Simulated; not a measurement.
# CaO6B2Tl, r2SCANh: a self-consistent calculation at fixed positions

Program: an electronic-structure code (development build), plane waves with its own PAW datasets. The cell is a known structure type with other elements put in, at an estimated volume. It was generated, and needn't be a real material.

## Input

Lengths are in Å, energies in eV and positions fractional. Keys for the starting density, mixing and convergence are left out.

```yaml
crystal:
  lattice:
    - [2.426607, 4.203005, 0.0]
    - [-2.426607, 4.203005, 0.0]
    - [-2.426607, 1.400998, 5.490025]
  atoms:
    - { symbol: Ca, position: [0.0, 0.0, 0.0] }
    - { symbol: O, position: [0.46, 0.213, 0.738] }
    - { symbol: O, position: [0.327, 0.722, 0.738] }
    - { symbol: O, position: [0.951, 0.589, 0.738] }
    - { symbol: O, position: [0.54, 0.787, 0.262] }
    - { symbol: O, position: [0.673, 0.278, 0.262] }
    - { symbol: O, position: [0.049, 0.411, 0.262] }
    - { symbol: B, position: [0.262, 0.476, 0.786] }
    - { symbol: B, position: [0.738, 0.524, 0.214] }
    - { symbol: Tl, position: [0.5, 0.0, 0.5] }
kpoints:
  mp_grid: { grid: [3, 3, 2], shift: [0, 0, 0] }
magnetization:
  spin_polarized: false
scf:
  occupations: { method: fermi_dirac }
hamiltonian:
  pseudopotentials: { kind: paw }
  xc: r2scanh
basis:
  ecutwfc: 500
```

## Result

The hybrid ran on the mesh above. Its free energy and density were then corrected to a 5×5×4 mesh, by adding the change that an r2SCAN run showed between the two meshes.

- Free energy: -17003.7334 eV per cell, -1700.3733 eV per atom (its zero depends on the PAW datasets)
- Valence electrons: 65
- k-points at the start of the run: 10
- Spin: not polarised

Electrons near each atom are the smooth valence density's integral over a sphere (radii in Å: Ca 1.40, O 0.95, B 1.15, Tl 1.40). The spheres may overlap, only waves up to 11 Å⁻¹ are summed, and the values aren't ionic charges.

| Atom | Electrons |
|---|---|
| Ca 1 | 8.30 |
| O 2 | 5.97 |
| O 3 | 5.97 |
| O 4 | 5.97 |
| O 5 | 5.97 |
| O 6 | 5.97 |
| O 7 | 5.97 |
| B 8 | 6.30 |
| B 9 | 6.30 |
| Tl 10 | 11.79 |

Long-wave Fourier components of the smooth valence density, as its integral over the cell times exp(-iG·r), in electrons:

| h k l | d, Å | Re | Im |
|---|---|---|---|
| 0 0 1 | 5.490 | -3.99 | 0.00 |
| 1 0 0 | 4.072 | -7.24 | 0.00 |
| 1 1 0 | 4.072 | -7.24 | 0.00 |
| 0 1 1 | 4.072 | -7.24 | 0.00 |
| 1 0 -1 | 3.744 | 3.69 | 0.00 |
| 1 1 1 | 3.744 | 3.69 | 0.00 |
| 0 1 0 | 3.744 | 3.69 | 0.00 |
| 0 1 2 | 2.941 | 22.2 | 0.00 |
| 1 0 1 | 2.941 | 22.2 | 0.00 |
| 1 1 -1 | 2.941 | 22.2 | 0.00 |
| 0 0 2 | 2.745 | -15.9 | 0.00 |
| 1 0 -2 | 2.593 | 3.41 | 0.00 |
| 0 1 -1 | 2.593 | 3.41 | 0.00 |
| 1 1 2 | 2.593 | 3.41 | 0.00 |

This state isn't known to be the ground state.
